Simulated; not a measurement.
# Ba2CaMoO6, PBE +U: a self-consistent calculation at fixed positions

Program: an electronic-structure code (development build), plane waves with its own PAW datasets. The cell matches entry 1563078 of the Crystallography Open Database, at 1.010 times its volume per atom.

## Input

Lengths are in Å, energies in eV and positions fractional. Keys for the starting density, mixing and convergence are left out.

```yaml
crystal:
  lattice:
    - [0.0, 4.203818, 4.203818]
    - [4.203818, 0.0, 4.203818]
    - [4.203818, 4.203818, 0.0]
  atoms:
    - { symbol: Ba, position: [0.25, 0.25, 0.25] }
    - { symbol: Ba, position: [0.75, 0.75, 0.75] }
    - { symbol: Ca, position: [0.0, 0.0, 0.0] }
    - { symbol: Mo, position: [0.5, 0.5, 0.5] }
    - { symbol: O, position: [0.72814, 0.27186, 0.27186] }
    - { symbol: O, position: [0.27186, 0.72814, 0.27186] }
    - { symbol: O, position: [0.27186, 0.72814, 0.72814] }
    - { symbol: O, position: [0.72814, 0.27186, 0.72814] }
    - { symbol: O, position: [0.27186, 0.27186, 0.72814] }
    - { symbol: O, position: [0.72814, 0.72814, 0.27186] }
kpoints:
  mp_grid: { grid: [4, 4, 4], shift: [0.0, 0.0, 0.0] }
magnetization:
  spin_polarized: true
scf:
  occupations: { method: fermi_dirac, width: 0.0144 }
hamiltonian:
  pseudopotentials: { kind: paw }
  xc: pbe
  hubbard:
    projectors: atomic
    sites: [{ species: Mo, l: d, u_eff: 1.17 }]
    double_counting: amf
basis:
  ecutwfc: 420
```

## Result

- Free energy: -22088.6573 eV per cell, -2208.8657 eV per atom (its zero depends on the PAW datasets)
- Energy extrapolated to zero smearing: -22088.6573 eV per cell
- Valence electrons: 80
- k-points at the start of the run: 8
- Spin: collinear, with every site's spin moment under 0.01 μB

Electrons near each atom are the smooth valence density's integral over a sphere (radii in Å: Ba 1.40, Ca 1.40, Mo 1.40, O 0.95). The spheres may overlap, only waves up to 11 Å⁻¹ are summed, and the values aren't ionic charges.

| Atom | Electrons |
|---|---|
| Ba 1 | 7.35 |
| Ba 2 | 7.35 |
| Ca 3 | 8.79 |
| Mo 4 | 13.79 |
| O 5 | 5.71 |
| O 6 | 5.71 |
| O 7 | 5.71 |
| O 8 | 5.71 |
| O 9 | 5.71 |
| O 10 | 5.71 |

Eigenvalues of the Hubbard occupation matrices (spin up; spin down):

- Mo 4 4d: 0.58 0.58 0.58 0.67 0.67; 0.58 0.58 0.58 0.67 0.67

Long-wave Fourier components of the smooth valence density, as its integral over the cell times exp(-iG·r), in electrons:

| h k l | d, Å | Re | Im |
|---|---|---|---|
| 0 0 1 | 4.854 | -7.41 | 0.00 |
| 0 1 0 | 4.854 | -7.41 | 0.00 |
| 1 0 0 | 4.854 | -7.41 | 0.00 |
| 1 1 1 | 4.854 | -7.41 | 0.00 |
| 0 1 1 | 4.204 | 16.9 | 0.00 |
| 1 0 1 | 4.204 | 16.9 | 0.00 |
| 1 1 0 | 4.204 | 16.9 | 0.00 |
| 1 2 1 | 2.973 | 11.4 | 0.00 |
| 2 1 1 | 2.973 | 11.4 | 0.00 |
| 0 1 -1 | 2.973 | 11.4 | 0.00 |
| 1 0 -1 | 2.973 | 11.4 | 0.00 |
| 1 1 2 | 2.973 | 11.4 | 0.00 |
| 1 -1 0 | 2.973 | 11.4 | 0.00 |
| 0 1 2 | 2.535 | -0.28 | 0.00 |

This state isn't known to be the ground state.
